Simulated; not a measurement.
# Zr2Ni, PBEsol: a self-consistent calculation at fixed positions

Program: an electronic-structure code (development build), plane waves with its own PAW datasets. The cell is a known structure type with other elements put in, at an estimated volume. It was generated, and needn't be a real material.

## Input

Lengths are in Å, energies in eV and positions fractional. Keys for the starting density, mixing and convergence are left out.

```yaml
crystal:
  lattice:
    - [0.0, 3.022989, 0.0]
    - [3.022989, 0.0, 0.0]
    - [1.511495, 1.511495, -5.309331]
  atoms:
    - { symbol: Zr, position: [0.34, 0.34, 0.32] }
    - { symbol: Zr, position: [0.66, 0.66, 0.68] }
    - { symbol: Ni, position: [0.0, 0.0, 0.0] }
kpoints:
  mp_grid: { grid: [6, 6, 4], shift: [0.5, 0.5, 0.0] }
magnetization:
  spin_polarized: false
scf:
  occupations: { method: fermi_dirac }
  lower_state_search: "off"
hamiltonian:
  pseudopotentials: { kind: paw }
  xc: pbesol
basis:
  ecutwfc: 420
```

## Result

- Free energy: -14062.6001 eV per cell, -4687.5334 eV per atom (its zero depends on the PAW datasets)
- Energy extrapolated to zero smearing: -14062.5591 eV per cell
- Valence electrons: 42
- k-points at the start of the run: 45
- Spin: not polarised

Electrons near each atom are the smooth valence density's integral over a sphere (radii in Å: Zr 1.40, Ni 1.38). The spheres may overlap, only waves up to 11 Å⁻¹ are summed, and the values aren't ionic charges.

| Atom | Electrons |
|---|---|
| Zr 1 | 10.43 |
| Zr 2 | 10.43 |
| Ni 3 | 17.82 |

Long-wave Fourier components of the smooth valence density, as the integral over the cell of the density times exp(-iG·r), in electrons:

| h k l | d, Å | Re | Im |
|---|---|---|---|
| 0 0 1 | 5.309 | 8.32 | 0.00 |
| 0 1 0 | 2.908 | 7.29 | 0.00 |
| 0 1 1 | 2.908 | 7.29 | 0.00 |
| 1 0 0 | 2.908 | 7.29 | 0.00 |
| 1 0 1 | 2.908 | 7.29 | 0.00 |
| 0 0 2 | 2.655 | 6.35 | 0.00 |
| 0 1 2 | 2.299 | 19.7 | 0.00 |
| 0 1 -1 | 2.299 | 19.7 | 0.00 |
| 1 0 2 | 2.299 | 19.7 | 0.00 |
| 1 0 -1 | 2.299 | 19.7 | 0.00 |
| 1 1 1 | 2.138 | 18.1 | 0.00 |
| 1 -1 0 | 2.138 | 18.1 | 0.00 |
| 1 -1 1 | 1.983 | 7.77 | 0.00 |
| 1 -1 -1 | 1.983 | 7.77 | 0.00 |

This state isn't known to be the ground state. Spin polarisation was switched off, and a magnetic state may lie much lower.
